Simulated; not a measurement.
# SmCo2Ge2, r2SCAN: a self-consistent calculation at fixed positions

Program: an electronic-structure code (development build), plane waves with its own PAW datasets. The cell is a known structure type with other elements put in, at an estimated volume. It was generated, and needn't be a real material.

## Input

Lengths are in Å, energies in eV and positions fractional. Keys for the starting density, mixing and convergence are left out.

```yaml
crystal:
  lattice:
    - [0.0, 4.12309, 0.0]
    - [4.12309, 0.0, 0.0]
    - [2.061545, 2.061545, -4.84979]
  atoms:
    - { symbol: Sm, position: [0.0, 0.0, 0.0] }
    - { symbol: Co, position: [0.75, 0.25, 0.5] }
    - { symbol: Co, position: [0.25, 0.75, 0.5] }
    - { symbol: Ge, position: [0.375, 0.375, 0.25] }
    - { symbol: Ge, position: [0.625, 0.625, 0.75] }
kpoints:
  mp_grid: { grid: [5, 5, 4], shift: [0.5, 0.5, 0.0] }
magnetization:
  spin_polarized: false
scf:
  occupations: { method: fermi_dirac, width: 0.1381 }
  lower_state_search: standard
hamiltonian:
  pseudopotentials: { kind: paw }
  xc: r2scan
basis:
  ecutwfc: 500
```

## Result

- Free energy: -27124.4413 eV per cell, -5424.8883 eV per atom (its zero depends on the PAW datasets)
- Energy extrapolated to zero smearing: -27124.2237 eV per cell
- Valence electrons: 78
- k-points at the start of the run: 51 (the crystal's symmetry wasn't imposed)
- Spin: not polarised

Electrons near each atom are the smooth valence density's integral over a sphere (radii in Å: Sm 1.40, Co 1.39, Ge 1.40). The spheres may overlap, only waves up to 11 Å⁻¹ are summed, and the values aren't ionic charges.

| Atom | Electrons |
|---|---|
| Sm 1 | 13.83 |
| Co 2 | 16.85 |
| Co 3 | 16.85 |
| Ge 4 | 13.41 |
| Ge 5 | 13.41 |

Long-wave Fourier components of the smooth valence density, as its integral over the cell times exp(-iG·r), in electrons:

| h k l | d, Å | Re | Im |
|---|---|---|---|
| 0 0 1 | 4.850 | -17.9 | 0.00 |
| 0 1 0 | 3.795 | -4.89 | 0.00 |
| 0 1 1 | 3.795 | -4.89 | 0.00 |
| 1 0 0 | 3.795 | -4.90 | 0.00 |
| 1 0 1 | 3.795 | -4.90 | 0.00 |
| 1 1 1 | 2.916 | 2.51 | 0.00 |
| 1 -1 0 | 2.916 | 2.51 | 0.00 |
| 0 1 2 | 2.544 | 19.6 | 0.00 |
| 0 1 -1 | 2.544 | 19.6 | 0.00 |
| 1 0 2 | 2.544 | 19.6 | 0.00 |
| 1 0 -1 | 2.544 | 19.6 | 0.00 |
| 1 1 0 | 2.499 | 29.7 | 0.00 |
| 1 1 2 | 2.499 | 29.7 | 0.00 |
| 1 -1 1 | 2.499 | 29.7 | 0.00 |

This state isn't known to be the ground state.
